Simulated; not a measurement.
# V2F4H2, r2SCAN: a self-consistent calculation at fixed positions

Program: an electronic-structure code (development build), plane waves with its own PAW datasets. The cell is a known structure type with other elements put in, at an estimated volume. It was generated, and needn't be a real material.

## Input

Lengths are in Å, energies in eV and positions fractional. Keys for the starting density, mixing and convergence are left out.

```yaml
crystal:
  lattice:
    - [6.19249471, 0.0, 0.0]
    - [-1.54812418, 2.68143049, 0.0]
    - [-1.54812418, 0.89380646, 4.76039096]
  atoms:
    - { symbol: V, position: [0.0, 0.0, 0.0], spin: 2.0 }
    - { symbol: V, position: [0.5, 0.0, 0.0], spin: -2.0 }
    - { symbol: F, position: [0.20255, 0.5949, 0.2153] }
    - { symbol: F, position: [0.70255, 0.5949, 0.2153] }
    - { symbol: F, position: [0.29745, 0.4051, 0.7847] }
    - { symbol: F, position: [0.79745, 0.4051, 0.7847] }
    - { symbol: H, position: [0.25, 0.5, 0.5] }
    - { symbol: H, position: [0.75, 0.5, 0.5] }
kpoints:
  mp_grid: { grid: [4, 7, 4], shift: [0.0, 0.0, 0.5] }
magnetization:
  spin_polarized: true
scf:
  occupations: { method: fermi_dirac }
hamiltonian:
  pseudopotentials: { kind: paw }
  xc: r2scan
basis:
  ecutwfc: 500
```

## Result

- Free energy: -9102.4197 eV per cell, -1137.8025 eV per atom (its zero depends on the PAW datasets)
- Energy extrapolated to zero smearing: -9102.3775 eV per cell
- Valence electrons: 56
- k-points at the start of the run: 56
- Spin: collinear
- Total spin moment of the cell: about 0.0 μB

Electrons near each atom are the smooth valence density's integral over a sphere (radii in Å: V 1.40, F 0.96, H 0.66). The spheres may overlap, only waves up to 11 Å⁻¹ are summed, and the values aren't ionic charges. The spin moments are the program's own, from other spheres that don't overlap.

| Atom | Electrons | Spin moment, μB |
|---|---|---|
| V 1 | 12.51 | 2.27 |
| V 2 | 12.51 | -2.27 |
| F 3 | 6.82 | 0.01 |
| F 4 | 6.82 | -0.01 |
| F 5 | 6.82 | -0.01 |
| F 6 | 6.82 | 0.01 |
| H 7 | 0.55 | 0.00 |
| H 8 | 0.55 | 0.00 |

Long-wave Fourier components of the smooth valence density, as its integral over the cell times exp(-iG·r), in electrons:

| h k l | d, Å | Re | Im |
|---|---|---|---|
| 0 0 1 | 4.760 | 25.0 | 0.00 |
| 0 1 0 | 2.635 | -2.13 | 0.00 |
| 2 -1 -1 | 2.635 | -2.13 | 0.00 |
| 2 0 0 | 2.635 | -2.12 | 0.00 |
| 0 1 1 | 2.510 | 22.7 | 0.00 |
| 2 -1 0 | 2.510 | 22.7 | 0.00 |
| 2 0 -1 | 2.510 | 22.7 | 0.00 |
| 0 0 2 | 2.380 | -1.98 | 0.00 |
| 0 1 -1 | 2.144 | 0.92 | 0.00 |
| 2 -1 -2 | 2.144 | 0.92 | 0.00 |
| 2 0 1 | 2.144 | 0.93 | 0.00 |
| 2 0 -2 | 1.955 | 26.3 | 0.00 |
| 0 1 2 | 1.955 | 26.3 | 0.00 |
| 2 -1 1 | 1.955 | 26.3 | 0.00 |

This state isn't known to be the ground state.
